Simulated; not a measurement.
# B12ZnF6Sn, PBE: a self-consistent calculation at fixed positions

Program: an electronic-structure code (development build), plane waves with its own PAW datasets. The cell is a stack of two films. It was generated, and needn't be a real material.

## Input

Lengths are in Å, energies in eV and positions fractional. Keys for the starting density, mixing and convergence are left out.

```yaml
crystal:
  lattice:
    - [5.262998, -0.038538, 0.018552]
    - [-2.666103, 4.580832, -0.000516]
    - [0.034095, 0.01793, 9.630612]
  atoms:
    - { symbol: B, position: [0.025766, 0.329863, 0.066071] }
    - { symbol: B, position: [0.996267, 0.67277, 0.072227] }
    - { symbol: B, position: [0.656426, 0.308542, 0.075491] }
    - { symbol: B, position: [0.766853, 0.518602, 0.319208] }
    - { symbol: B, position: [0.166274, 0.552004, 0.333232] }
    - { symbol: B, position: [0.77845, 0.201807, 0.33242] }
    - { symbol: B, position: [0.103315, 0.231523, 0.232026] }
    - { symbol: B, position: [0.127144, 0.832677, 0.25556] }
    - { symbol: B, position: [0.50854, 0.269132, 0.239574] }
    - { symbol: B, position: [0.703562, 0.657458, 0.181165] }
    - { symbol: B, position: [0.289142, 0.655255, 0.165073] }
    - { symbol: B, position: [0.69443, 0.016292, 0.181491] }
    - { symbol: Zn, position: [0.566568, 0.615357, 0.537642] }
    - { symbol: F, position: [0.33542, 0.699164, 0.790079] }
    - { symbol: F, position: [0.857693, 0.676465, 0.887298] }
    - { symbol: F, position: [0.010566, 0.81027, 0.586718] }
    - { symbol: F, position: [0.053441, 0.252315, 0.793834] }
    - { symbol: F, position: [0.588728, 0.312388, 0.681364] }
    - { symbol: F, position: [0.053456, 0.41315, 0.504499] }
    - { symbol: Sn, position: [0.253992, 0.998001, 0.812114] }
kpoints:
  mp_grid: { grid: [4, 4, 2], shift: [0.0, 0.0, 0.5] }
magnetization:
  spin_polarized: false
scf:
  occupations: { method: fermi_dirac }
  lower_state_search: "off"
hamiltonian:
  pseudopotentials: { kind: paw }
  xc: pbe
basis:
  ecutwfc: 420
```

## Result

- Free energy: -16050.4882 eV per cell, -802.5244 eV per atom (its zero depends on the PAW datasets)
- Energy extrapolated to zero smearing: -16050.4283 eV per cell
- Valence electrons: 104
- k-points at the start of the run: 16
- Spin: not polarised

Electrons near each atom are the smooth valence density's integral over a sphere (radii in Å: B 1.15, Zn 1.40, F 0.96, Sn 1.40). The spheres may overlap, only waves up to 11 Å⁻¹ are summed, and the values aren't ionic charges.

| Atom | Electrons |
|---|---|
| B 1 | 2.87 |
| B 2 | 2.99 |
| B 3 | 2.95 |
| B 4 | 3.56 |
| B 5 | 3.13 |
| B 6 | 3.11 |
| B 7 | 3.03 |
| B 8 | 3.01 |
| B 9 | 3.40 |
| B 10 | 3.19 |
| B 11 | 3.22 |
| B 12 | 3.09 |
| Zn 13 | 10.86 |
| F 14 | 6.74 |
| F 15 | 6.67 |
| F 16 | 6.65 |
| F 17 | 6.63 |
| F 18 | 6.66 |
| F 19 | 6.61 |
| Sn 20 | 12.46 |

Long-wave Fourier components of the smooth valence density, as its integral over the cell times exp(-iG·r), in electrons:

| h k l | d, Å | Re | Im |
|---|---|---|---|
| 0 0 1 | 9.630 | -5.37 | 16.1 |
| 0 0 2 | 4.815 | -13.5 | -0.69 |
| 1 -1 0 | 4.588 | 0.98 | -11.1 |
| 0 1 0 | 4.561 | -12.7 | 6.60 |
| 1 0 0 | 4.529 | 8.10 | -4.95 |
| 1 -1 1 | 4.149 | 3.81 | -0.80 |
| 1 -1 -1 | 4.135 | -15.4 | -9.84 |
| 0 1 1 | 4.128 | 7.79 | 4.18 |
| 0 1 -1 | 4.116 | 15.1 | -7.61 |
| 1 0 1 | 4.111 | 15.6 | -4.48 |
| 1 0 -1 | 4.086 | -7.31 | -3.69 |
| 1 -1 2 | 3.329 | 6.15 | 1.55 |
| 0 1 2 | 3.318 | -14.3 | 14.4 |
| 1 -1 -2 | 3.315 | 8.14 | 8.37 |

This state isn't known to be the ground state.
